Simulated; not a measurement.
# Be4Cu4, PBE: a self-consistent calculation at fixed positions

Program: an electronic-structure code (development build), plane waves with its own PAW datasets. The cell is disordered. It was generated, and needn't be a real material.

## Input

Lengths are in Å, energies in eV and positions fractional. Keys for the starting density, mixing and convergence are left out.

```yaml
crystal:
  lattice:
    - [4.374824, -0.135928, -0.110325]
    - [0.093556, 4.333237, -0.025691]
    - [0.801018, -0.271187, 4.538528]
  atoms:
    - { symbol: Be, position: [0.323202, 0.394571, 0.371379] }
    - { symbol: Be, position: [0.885401, 0.223612, 0.131088] }
    - { symbol: Be, position: [0.669798, 0.63427, 0.024305] }
    - { symbol: Be, position: [0.152453, 0.781784, 0.244567] }
    - { symbol: Cu, position: [0.026834, 0.87737, 0.726279] }
    - { symbol: Cu, position: [0.44931, 0.098048, 0.962901] }
    - { symbol: Cu, position: [0.581606, 0.882091, 0.460392] }
    - { symbol: Cu, position: [0.820678, 0.367638, 0.604952] }
kpoints:
  mp_grid: { grid: [4, 4, 4], shift: [0.5, 0.5, 0.0] }
magnetization:
  spin_polarized: false
scf:
  occupations: { method: fermi_dirac }
  lower_state_search: "off"
hamiltonian:
  pseudopotentials: { kind: paw }
  xc: pbe
basis:
  ecutwfc: 420
```

## Result

- Free energy: -26870.4475 eV per cell, -3358.8059 eV per atom (its zero depends on the PAW datasets)
- Energy extrapolated to zero smearing: -26870.4069 eV per cell
- Valence electrons: 84
- k-points at the start of the run: 32
- Spin: not polarised

Electrons near each atom are the smooth valence density's integral over a sphere (radii in Å: Be 1.31, Cu 1.40). The spheres may overlap, only waves up to 11 Å⁻¹ are summed, and the values aren't ionic charges.

| Atom | Electrons |
|---|---|
| Be 1 | 2.02 |
| Be 2 | 2.11 |
| Be 3 | 2.20 |
| Be 4 | 2.14 |
| Cu 5 | 18.88 |
| Cu 6 | 18.95 |
| Cu 7 | 18.91 |
| Cu 8 | 18.89 |

Long-wave Fourier components of the smooth valence density, as the integral over the cell of the density times exp(-iG·r), in electrons:

| h k l | d, Å | Re | Im |
|---|---|---|---|
| 0 0 1 | 4.556 | -14.4 | 23.5 |
| 1 0 0 | 4.329 | -6.25 | 14.9 |
| 0 1 0 | 4.326 | 25.2 | 1.07 |
| 1 0 1 | 3.404 | -12.1 | -2.66 |
| 0 1 -1 | 3.236 | 6.66 | -15.5 |
| 1 -1 0 | 3.060 | -18.3 | -13.7 |
| 1 1 0 | 3.060 | -9.92 | -4.43 |
| 0 1 1 | 3.047 | 8.27 | -5.87 |
| 1 0 -1 | 2.926 | -4.69 | -37.5 |
| 1 -1 1 | 2.736 | 25.0 | -19.5 |
| 1 1 1 | 2.618 | -6.82 | 28.9 |
| 1 1 -1 | 2.468 | -3.84 | 0.98 |
| 1 -1 -1 | 2.382 | -12.9 | -16.7 |
| 0 0 2 | 2.278 | 13.2 | -4.17 |

This state isn't known to be the ground state.
